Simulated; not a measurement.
# CuZn3F12K4, PBE +U: a self-consistent calculation at fixed positions

Program: an electronic-structure code (development build), plane waves with its own PAW datasets. The cell is a crystal's, with a point defect. It was generated, and needn't be a real material.

## Input

Lengths are in Å, energies in eV and positions fractional. Keys for the starting density, mixing and convergence are left out.

```yaml
crystal:
  lattice:
    - [4.02135145, 4.02135145, 0.0]
    - [-4.02135145, 4.02135145, 0.0]
    - [0.0, 0.0, 8.04270289]
  atoms:
    - { symbol: Cu, position: [0.0, 0.0, 0.0], spin: 1.0 }
    - { symbol: Zn, position: [0.0, 0.0, 0.5] }
    - { symbol: Zn, position: [0.5, 0.5, 0.0] }
    - { symbol: Zn, position: [0.5, 0.5, 0.5] }
    - { symbol: F, position: [0.255969556, 0.744030444, 0.0] }
    - { symbol: F, position: [0.25, 0.75, 0.5] }
    - { symbol: F, position: [0.744030444, 0.255969556, 0.0] }
    - { symbol: F, position: [0.75, 0.25, 0.5] }
    - { symbol: F, position: [0.255969556, 0.255969556, 0.0] }
    - { symbol: F, position: [0.25, 0.25, 0.5] }
    - { symbol: F, position: [0.744030444, 0.744030444, 0.0] }
    - { symbol: F, position: [0.75, 0.75, 0.5] }
    - { symbol: F, position: [0.0, 0.0, 0.255969556] }
    - { symbol: F, position: [0.0, 0.0, 0.744030444] }
    - { symbol: F, position: [0.5, 0.5, 0.25] }
    - { symbol: F, position: [0.5, 0.5, 0.75] }
    - { symbol: K, position: [0.5, 0.0, 0.25] }
    - { symbol: K, position: [0.5, 0.0, 0.75] }
    - { symbol: K, position: [0.0, 0.5, 0.25] }
    - { symbol: K, position: [0.0, 0.5, 0.75] }
kpoints:
  mp_grid: { grid: [3, 3, 3], shift: [0.0, 0.0, 0.5] }
magnetization:
  spin_polarized: true
scf:
  occupations: { method: fermi_dirac, width: 0.0451 }
hamiltonian:
  pseudopotentials: { kind: paw }
  xc: pbe
  hubbard:
    projectors: all-electron-ortho-atomic
    sites: [{ species: Cu, l: d, u_eff: 3.76 }]
basis:
  ecutwfc: 420
```

## Result

- Free energy: -32447.7480 eV per cell, -1622.3874 eV per atom (its zero depends on the PAW datasets)
- Energy extrapolated to zero smearing: -32447.7480 eV per cell
- Valence electrons: 175
- k-points at the start of the run: 14 (the crystal's symmetry wasn't imposed)
- Spin: collinear
- Total spin moment of the cell: about 1.1 μB

Electrons near each atom are the smooth valence density's integral over a sphere (radii in Å: Cu 1.40, Zn 1.40, F 0.96, K 1.40). The spheres may overlap, only waves up to 11 Å⁻¹ are summed, and the values aren't ionic charges. The spin moments are the program's own, from other spheres that don't overlap.

| Atom | Electrons | Spin moment, μB |
|---|---|---|
| Cu 1 | 18.45 | 0.75 |
| Zn 2 | 11.81 | 0.01 |
| Zn 3 | 11.91 | 0.02 |
| Zn 4 | 11.69 | 0.00 |
| F 5 | 6.74 | 0.01 |
| F 6 | 6.75 | 0.00 |
| F 7 | 6.74 | 0.01 |
| F 8 | 6.75 | 0.00 |
| F 9 | 6.73 | 0.06 |
| F 10 | 6.75 | 0.00 |
| F 11 | 6.73 | 0.06 |
| F 12 | 6.75 | 0.00 |
| F 13 | 6.74 | 0.02 |
| F 14 | 6.74 | 0.02 |
| F 15 | 6.75 | 0.00 |
| F 16 | 6.75 | 0.00 |
| K 17 | 7.79 | 0.00 |
| K 18 | 7.79 | 0.00 |
| K 19 | 7.79 | 0.00 |
| K 20 | 7.79 | 0.00 |

Eigenvalues of the Hubbard occupation matrices (spin up; spin down):

- Cu 1 3d: 0.99 0.99 1.00 1.00 1.00; 0.27 0.99 1.00 1.00 1.00

Long-wave Fourier components of the smooth valence density, as its integral over the cell times exp(-iG·r), in electrons:

| h k l | d, Å | Re | Im |
|---|---|---|---|
| 0 0 1 | 8.043 | 6.32 | 0.00 |
| 0 1 0 | 5.687 | 5.72 | 0.00 |
| 1 0 0 | 5.687 | 5.72 | 0.00 |
| 0 1 1 | 4.644 | 5.14 | 0.00 |
| 0 1 -1 | 4.644 | 5.14 | 0.00 |
| 1 0 1 | 4.644 | 5.14 | 0.00 |
| 1 0 -1 | 4.644 | 5.14 | 0.00 |
| 1 1 0 | 4.021 | 44.2 | 0.00 |
| 1 -1 0 | 4.021 | 44.0 | 0.00 |
| 0 0 2 | 4.021 | 44.1 | 0.00 |
| 1 1 1 | 3.597 | 5.94 | 0.00 |
| 1 1 -1 | 3.597 | 5.94 | 0.00 |
| 1 -1 1 | 3.597 | 5.82 | 0.00 |
| 1 -1 -1 | 3.597 | 5.82 | 0.00 |

This state isn't known to be the ground state.
